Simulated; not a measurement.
# Ge6Mn6Yb3, a composed functional: a self-consistent calculation at fixed positions

Program: an electronic-structure code (development build), plane waves with its own PAW datasets. The cell is a slab in vacuum. It was generated, and needn't be a real material.

## Input

Lengths are in Å, energies in eV and positions fractional. Keys for the starting density, mixing and convergence are left out.

```yaml
crystal:
  lattice:
    - [6.245644, 0.0, 0.0]
    - [1.418, 3.746058, 0.0]
    - [0.0, 0.0, 27.27387713]
  atoms:
    - { symbol: Ge, position: [0.27857, 0.393318, 0.33128184] }
    - { symbol: Ge, position: [0.505158, 0.264919, 0.47147465] }
    - { symbol: Ge, position: [0.757704, 0.119625, 0.6089854] }
    - { symbol: Ge, position: [0.903055, 0.526545, 0.36018867] }
    - { symbol: Ge, position: [0.114702, 0.43656, 0.49602281] }
    - { symbol: Ge, position: [0.358538, 0.337757, 0.63404018] }
    - { symbol: Mn, position: [0.537791, 0.727502, 0.31165353] }
    - { symbol: Mn, position: [0.72911, 0.638797, 0.44594962] }
    - { symbol: Mn, position: [0.001933, 0.465053, 0.58508242] }
    - { symbol: Mn, position: [0.651494, 0.193913, 0.38157673] }
    - { symbol: Mn, position: [0.901502, 0.048117, 0.51276208] }
    - { symbol: Mn, position: [0.145055, 0.960147, 0.65164374] }
    - { symbol: Yb, position: [0.204355, 0.924826, 0.41375798] }
    - { symbol: Yb, position: [0.465466, 0.725648, 0.55015503] }
    - { symbol: Yb, position: [0.678879, 0.608325, 0.68834647] }
kpoints:
  mp_grid: { grid: [3, 5, 1], shift: [0.0, 0.5, 0.0] }
magnetization:
  spin_polarized: false
scf:
  occupations: { method: fermi_dirac }
  lower_state_search: "off"
hamiltonian:
  pseudopotentials: { kind: paw }
  xc: { exchange: rpbe, correlation: pbe }
efield:
  axis: 3
  dipole_correction: true
  amplitude: 0.188
basis:
  ecutwfc: 420
```

## Result

- Free energy: -90642.8621 eV per cell, -6042.8575 eV per atom (its zero depends on the PAW datasets)
- Energy extrapolated to zero smearing: -90642.2869 eV per cell
- Valence electrons: 246
- k-points at the start of the run: 8
- Spin: not polarised

Electrons near each atom are the smooth valence density's integral over a sphere (radii in Å: Ge 1.40, Mn 1.40, Yb 1.40). The spheres may overlap, only waves up to 11 Å⁻¹ are summed, and the values aren't ionic charges.

| Atom | Electrons |
|---|---|
| Ge 1 | 13.04 |
| Ge 2 | 13.29 |
| Ge 3 | 13.21 |
| Ge 4 | 13.19 |
| Ge 5 | 13.31 |
| Ge 6 | 13.25 |
| Mn 7 | 14.19 |
| Mn 8 | 14.52 |
| Mn 9 | 14.50 |
| Mn 10 | 14.45 |
| Mn 11 | 14.48 |
| Mn 12 | 14.40 |
| Yb 13 | 22.07 |
| Yb 14 | 22.06 |
| Yb 15 | 22.00 |

Long-wave Fourier components of the smooth valence density, as its integral over the cell times exp(-iG·r), in electrons:

| h k l | d, Å | Re | Im |
|---|---|---|---|
| 0 0 1 | 27.274 | -183 | 2.68 |
| 0 0 2 | 13.637 | 50.1 | -0.89 |
| 0 0 3 | 9.091 | 40.9 | -3.56 |
| 0 0 4 | 6.819 | -40.7 | 5.16 |
| 1 0 0 | 5.841 | -16.0 | 8.29 |
| 1 0 1 | 5.712 | -4.42 | 2.29 |
| 1 0 -1 | 5.712 | 14.9 | -7.73 |
| 0 0 5 | 5.455 | -6.15 | -2.12 |
| 1 0 2 | 5.369 | 16.5 | -9.46 |
| 1 0 -2 | 5.369 | 7.76 | -1.50 |
| 1 0 3 | 4.914 | -3.03 | 1.95 |
| 1 0 -3 | 4.914 | -20.4 | 4.89 |
| 0 0 6 | 4.546 | 29.2 | -1.80 |
| 1 0 4 | 4.436 | -16.2 | 11.1 |

This state isn't known to be the ground state.
